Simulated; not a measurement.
# PC3N2H11, r2SCAN: a self-consistent calculation at fixed positions

Program: an electronic-structure code (development build), plane waves with its own PAW datasets. The system is an isolated atom, molecule or cluster in a periodic box.

## Input

Lengths are in Å, energies in eV and positions fractional. Keys for the starting density, mixing and convergence are left out.

```yaml
crystal:
  lattice:
    - [15.596461, 0.0, 0.0]
    - [0.0, 14.768367, 0.0]
    - [0.0, 0.0, 15.488074]
  atoms:
    - { symbol: P, position: [0.560702576, 0.457953979, 0.403608811] }
    - { symbol: C, position: [0.578273823, 0.431411812, 0.511413804] }
    - { symbol: "N", position: [0.557590187, 0.493270661, 0.579722522] }
    - { symbol: C, position: [0.585052418, 0.592308059, 0.549818573] }
    - { symbol: "N", position: [0.473841847, 0.485190047, 0.615918465] }
    - { symbol: C, position: [0.410723418, 0.498577463, 0.546423384] }
    - { symbol: H, position: [0.595996921, 0.391659157, 0.355922096] }
    - { symbol: H, position: [0.616336798, 0.524394244, 0.394022639] }
    - { symbol: H, position: [0.641049937, 0.412184342, 0.522565843] }
    - { symbol: H, position: [0.537540684, 0.373267234, 0.527381449] }
    - { symbol: H, position: [0.592649652, 0.626732766, 0.613046243] }
    - { symbol: H, position: [0.543352333, 0.618463779, 0.518576425] }
    - { symbol: H, position: [0.646551387, 0.579241917, 0.525116772] }
    - { symbol: H, position: [0.471438274, 0.434546999, 0.644077904] }
    - { symbol: H, position: [0.353448613, 0.511895158, 0.576108057] }
    - { symbol: H, position: [0.406726737, 0.44154146, 0.512373858] }
    - { symbol: H, position: [0.424526538, 0.559556735, 0.505351604] }
kpoints:
  mp_grid: { grid: [1, 1, 1], shift: [0.0, 0.0, 0.0] }
magnetization:
  spin_polarized: false
scf:
  occupations: { method: fermi_dirac }
  lower_state_search: "off"
hamiltonian:
  pseudopotentials: { kind: paw }
  xc: r2scan
basis:
  ecutwfc: 500
```

## Result

- Free energy: -2456.1317 eV per cell, -144.4783 eV per atom (its zero depends on the PAW datasets)
- Energy extrapolated to zero smearing: -2456.1317 eV per cell
- Valence electrons: 38
- k-points at the start of the run: 1
- Spin: not polarised

Electrons near each atom are the smooth valence density's integral over a sphere (radii in Å: P 1.39, C 1.06, N 1.02, H 0.66). The spheres may overlap, only waves up to 11 Å⁻¹ are summed, and the values aren't ionic charges.

| Atom | Electrons |
|---|---|
| P 1 | 5.55 |
| C 2 | 4.87 |
| N 3 | 5.47 |
| C 4 | 4.76 |
| N 5 | 5.69 |
| C 6 | 4.86 |
| H 7 | 0.80 |
| H 8 | 0.84 |
| H 9 | 0.97 |
| H 10 | 0.88 |
| H 11 | 0.86 |
| H 12 | 1.17 |
| H 13 | 0.93 |
| H 14 | 1.31 |
| H 15 | 0.98 |
| H 16 | 1.02 |
| H 17 | 0.84 |

Long-wave Fourier components of the smooth valence density, as its integral over the cell times exp(-iG·r), in electrons:

| h k l | d, Å | Re | Im |
|---|---|---|---|
| 1 0 0 | 15.597 | -32.9 | 6.31 |
| 0 0 1 | 15.488 | -32.7 | 6.69 |
| 0 1 0 | 14.768 | -34.5 | -1.55 |
| 1 0 1 | 10.990 | 29.4 | -11.6 |
| 1 0 -1 | 10.990 | 26.9 | 0.63 |
| 1 1 0 | 10.724 | 29.8 | -3.54 |
| 1 -1 0 | 10.724 | 29.9 | -6.60 |
| 0 1 1 | 10.688 | 28.2 | -5.20 |
| 0 1 -1 | 10.688 | 31.0 | 7.39 |
| 1 1 1 | 8.817 | -25.6 | 8.09 |
| 1 1 -1 | 8.817 | -25.3 | -1.50 |
| 1 -1 1 | 8.817 | -27.9 | 12.2 |
| 1 -1 -1 | 8.817 | -23.2 | -1.25 |
| 2 0 0 | 7.798 | 20.1 | -10.1 |

This state isn't known to be the ground state.
